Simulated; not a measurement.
# Zn2Pb2Ba2Ag2Sb2Li4, PBE: a self-consistent calculation at fixed positions

Program: an electronic-structure code (development build), plane waves with its own PAW datasets. The cell is a stack of two films. It was generated, and needn't be a real material.

## Input

Lengths are in Å, energies in eV and positions fractional. Keys for the starting density, mixing and convergence are left out.

```yaml
crystal:
  lattice:
    - [4.6011, -0.012558, -0.084056]
    - [-2.289674, -4.165336, -0.063599]
    - [-0.319372, 0.463417, 17.78946]
  atoms:
    - { symbol: Zn, position: [0.42473, 0.430858, 0.222545] }
    - { symbol: Zn, position: [0.088151, 0.757728, 0.480446] }
    - { symbol: Pb, position: [0.462411, 0.441699, 0.48565] }
    - { symbol: Pb, position: [0.080828, 0.756404, 0.205063] }
    - { symbol: Ba, position: [0.76558, 0.092564, 0.345701] }
    - { symbol: Ba, position: [0.764328, 0.085214, 0.08379] }
    - { symbol: Ag, position: [0.943261, 0.89004, 0.741803] }
    - { symbol: Ag, position: [0.318391, 0.582328, 0.974505] }
    - { symbol: Sb, position: [0.94676, 0.888835, 0.600112] }
    - { symbol: Sb, position: [0.297413, 0.582991, 0.803382] }
    - { symbol: Li, position: [0.275059, 0.548125, 0.650543] }
    - { symbol: Li, position: [0.631238, 0.218726, 0.868486] }
    - { symbol: Li, position: [0.559021, 0.220139, 0.709963] }
    - { symbol: Li, position: [0.909623, 0.882653, 0.905267] }
kpoints:
  mp_grid: { grid: [5, 4, 1], shift: [0.0, 0.5, 0.0] }
magnetization:
  spin_polarized: false
scf:
  occupations: { method: fermi_dirac }
  lower_state_search: "off"
hamiltonian:
  pseudopotentials: { kind: paw }
  xc: pbe
basis:
  ecutwfc: 420
```

## Result

- Free energy: -71321.2511 eV per cell, -5094.3751 eV per atom (its zero depends on the PAW datasets)
- Energy extrapolated to zero smearing: -71321.1532 eV per cell
- Valence electrons: 152
- k-points at the start of the run: 10
- Spin: not polarised

Electrons near each atom are the smooth valence density's integral over a sphere (radii in Å: Zn 1.40, Pb 1.40, Ba 1.40, Ag 1.40, Sb 1.40, Li 1.40). The spheres may overlap, only waves up to 11 Å⁻¹ are summed, and the values aren't ionic charges.

| Atom | Electrons |
|---|---|
| Zn 1 | 11.23 |
| Zn 2 | 11.48 |
| Pb 3 | 12.17 |
| Pb 4 | 12.23 |
| Ba 5 | 7.37 |
| Ba 6 | 7.41 |
| Ag 7 | 18.19 |
| Ag 8 | 18.03 |
| Sb 9 | 13.32 |
| Sb 10 | 13.17 |
| Li 11 | 2.76 |
| Li 12 | 2.58 |
| Li 13 | 2.64 |
| Li 14 | 2.58 |

Long-wave Fourier components of the smooth valence density, as its integral over the cell times exp(-iG·r), in electrons:

| h k l | d, Å | Re | Im |
|---|---|---|---|
| 0 0 1 | 17.763 | -4.22 | 13.0 |
| 0 0 2 | 8.882 | -6.64 | -4.60 |
| 0 0 3 | 5.921 | -16.0 | 0.61 |
| 0 0 4 | 4.441 | 39.9 | 14.2 |
| 0 1 0 | 4.167 | -10.4 | 34.2 |
| 0 1 -1 | 4.104 | 3.12 | -10.4 |
| 1 0 0 | 4.033 | 12.7 | -20.1 |
| 1 -1 0 | 4.020 | 24.8 | 6.94 |
| 0 1 1 | 4.012 | -27.4 | 6.55 |
| 1 0 -1 | 3.982 | -14.0 | -23.4 |
| 1 -1 -1 | 3.926 | -7.60 | 14.8 |
| 1 -1 1 | 3.915 | -21.8 | 41.5 |
| 1 0 1 | 3.886 | -11.9 | 3.02 |
| 0 1 -2 | 3.849 | -17.0 | 13.0 |

This state isn't known to be the ground state.
